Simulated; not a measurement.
# Si2Ni2Y, a composed functional: a self-consistent calculation at fixed positions

Program: an electronic-structure code (development build), plane waves with its own PAW datasets. The cell matches entry 1537760 of the Crystallography Open Database, at 0.980 times its volume per atom.

## Input

Lengths are in Å, energies in eV and positions fractional. Keys for the starting density, mixing and convergence are left out.

```yaml
crystal:
  lattice:
    - [0.0, 3.932371, 0.0]
    - [3.932371, 0.0, 0.0]
    - [1.966186, 1.966186, -4.742883]
  atoms:
    - { symbol: Si, position: [0.37, 0.37, 0.26] }
    - { symbol: Si, position: [0.63, 0.63, 0.74] }
    - { symbol: Ni, position: [0.75, 0.25, 0.5], spin: 2.0 }
    - { symbol: Ni, position: [0.25, 0.75, 0.5], spin: -2.0 }
    - { symbol: "Y", position: [0.0, 0.0, 0.0] }
kpoints:
  mp_grid: { grid: [5, 5, 4], shift: [0, 0, 0] }
magnetization:
  spin_polarized: true
scf:
  occupations: { method: fermi_dirac }
hamiltonian:
  pseudopotentials: { kind: paw }
  xc: { preset: r2scan0, exx: 0.121 }
basis:
  ecutwfc: 500
```

## Result

- Free energy: -16829.3868 eV per cell, -3365.8774 eV per atom (its zero depends on the PAW datasets)
- Energy extrapolated to zero smearing: -16829.3585 eV per cell
- Valence electrons: 55
- k-points at the start of the run: 33
- Spin: collinear, with every site's spin moment under 0.01 μB

Electrons near each atom are the smooth valence density's integral over a sphere (radii in Å: Si 1.40, Ni 1.38, Y 1.40). The spheres may overlap, only waves up to 11 Å⁻¹ are summed, and the values aren't ionic charges.

| Atom | Electrons |
|---|---|
| Si 1 | 3.81 |
| Si 2 | 3.81 |
| Ni 3 | 18.19 |
| Ni 4 | 18.19 |
| Y 5 | 8.89 |

Long-wave Fourier components of the smooth valence density, as its integral over the cell times exp(-iG·r), in electrons:

| h k l | d, Å | Re | Im |
|---|---|---|---|
| 0 0 1 | 4.743 | -24.5 | 0.00 |
| 0 1 0 | 3.633 | 4.05 | 0.00 |
| 0 1 1 | 3.633 | 4.05 | 0.00 |
| 1 0 0 | 3.633 | 4.05 | 0.00 |
| 1 0 1 | 3.633 | 4.05 | 0.00 |
| 1 1 1 | 2.781 | -20.0 | 0.00 |
| 1 -1 0 | 2.781 | -20.0 | 0.00 |
| 0 1 2 | 2.464 | 4.79 | 0.00 |
| 0 1 -1 | 2.464 | 4.80 | 0.00 |
| 1 0 2 | 2.464 | 4.79 | 0.00 |
| 1 0 -1 | 2.464 | 4.80 | 0.00 |
| 1 1 0 | 2.399 | 27.9 | 0.00 |
| 1 1 2 | 2.399 | 27.8 | 0.00 |
| 1 -1 1 | 2.399 | 27.9 | 0.00 |

This state isn't known to be the ground state.
